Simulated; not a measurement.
# WNa, PBE with spin-orbit coupling: a self-consistent calculation at fixed positions

Program: an electronic-structure code (development build), plane waves with its own PAW datasets. The cell is a known structure type with other elements put in, at an estimated volume. It was generated, and needn't be a real material.

## Input

Lengths are in Å, energies in eV and positions fractional. Keys for the starting density, mixing and convergence are left out.

```yaml
crystal:
  lattice:
    - [3.45661107, 0.0, 0.0]
    - [0.0, 3.45661107, 0.0]
    - [0.0, 0.0, 3.45661107]
  atoms:
    - { symbol: W, position: [0.5, 0.5, 0.5], spin: 1, spin_axis: [0.14121, -0.82753, 0.54337] }
    - { symbol: Na, position: [0.0, 0.0, 0.0] }
kpoints:
  mp_grid: { grid: [5, 5, 5], shift: [0.5, 0.5, 0.5] }
magnetization:
  noncollinear: true
  spin_orbit: true
scf:
  occupations: { method: fermi_dirac }
hamiltonian:
  pseudopotentials: { kind: paw_fr }
  xc: pbe
basis:
  ecutwfc: 420
```

## Result

- Free energy: -11891.2621 eV per cell, -5945.6311 eV per atom (its zero depends on the PAW datasets)
- Energy extrapolated to zero smearing: -11891.2099 eV per cell
- Valence electrons: 23
- k-points at the start of the run: 63
- Spin: spinor wavefunctions
- Total spin moment of the cell: about (-0.2, -0.3, 0.2) μB

Electrons near each atom are the smooth valence density's integral over a sphere (radii in Å: W 1.40, Na 1.40). The spheres may overlap, only waves up to 11 Å⁻¹ are summed, and the values aren't ionic charges. The spin moments are the program's own, under a smooth weight round each atom that overlaps its neighbours', so an atom can show some of a neighbour's spin and they needn't add up to the total.

| Atom | Electrons | Spin moment (x, y, z), μB |
|---|---|---|
| W 1 | 11.92 | -0.09, -0.15, 0.14 |
| Na 2 | 8.64 | -0.01, -0.01, 0.01 |

Long-wave Fourier components of the smooth valence density, as its integral over the cell times exp(-iG·r), in electrons:

| h k l | d, Å | Re | Im |
|---|---|---|---|
| 0 0 1 | 3.457 | -1.31 | 0.00 |
| 0 1 0 | 3.457 | -1.31 | 0.00 |
| 1 0 0 | 3.457 | -1.31 | 0.00 |
| 0 1 1 | 2.444 | 11.5 | 0.00 |
| 0 1 -1 | 2.444 | 11.5 | 0.00 |
| 1 0 1 | 2.444 | 11.5 | 0.00 |
| 1 0 -1 | 2.444 | 11.5 | 0.00 |
| 1 1 0 | 2.444 | 11.5 | 0.00 |
| 1 -1 0 | 2.444 | 11.5 | 0.00 |
| 1 1 1 | 1.996 | 1.43 | 0.00 |
| 1 1 -1 | 1.996 | 1.43 | 0.00 |
| 1 -1 1 | 1.996 | 1.43 | 0.00 |
| 1 -1 -1 | 1.996 | 1.43 | 0.00 |
| 0 0 2 | 1.728 | 7.71 | 0.00 |

This state isn't known to be the ground state.
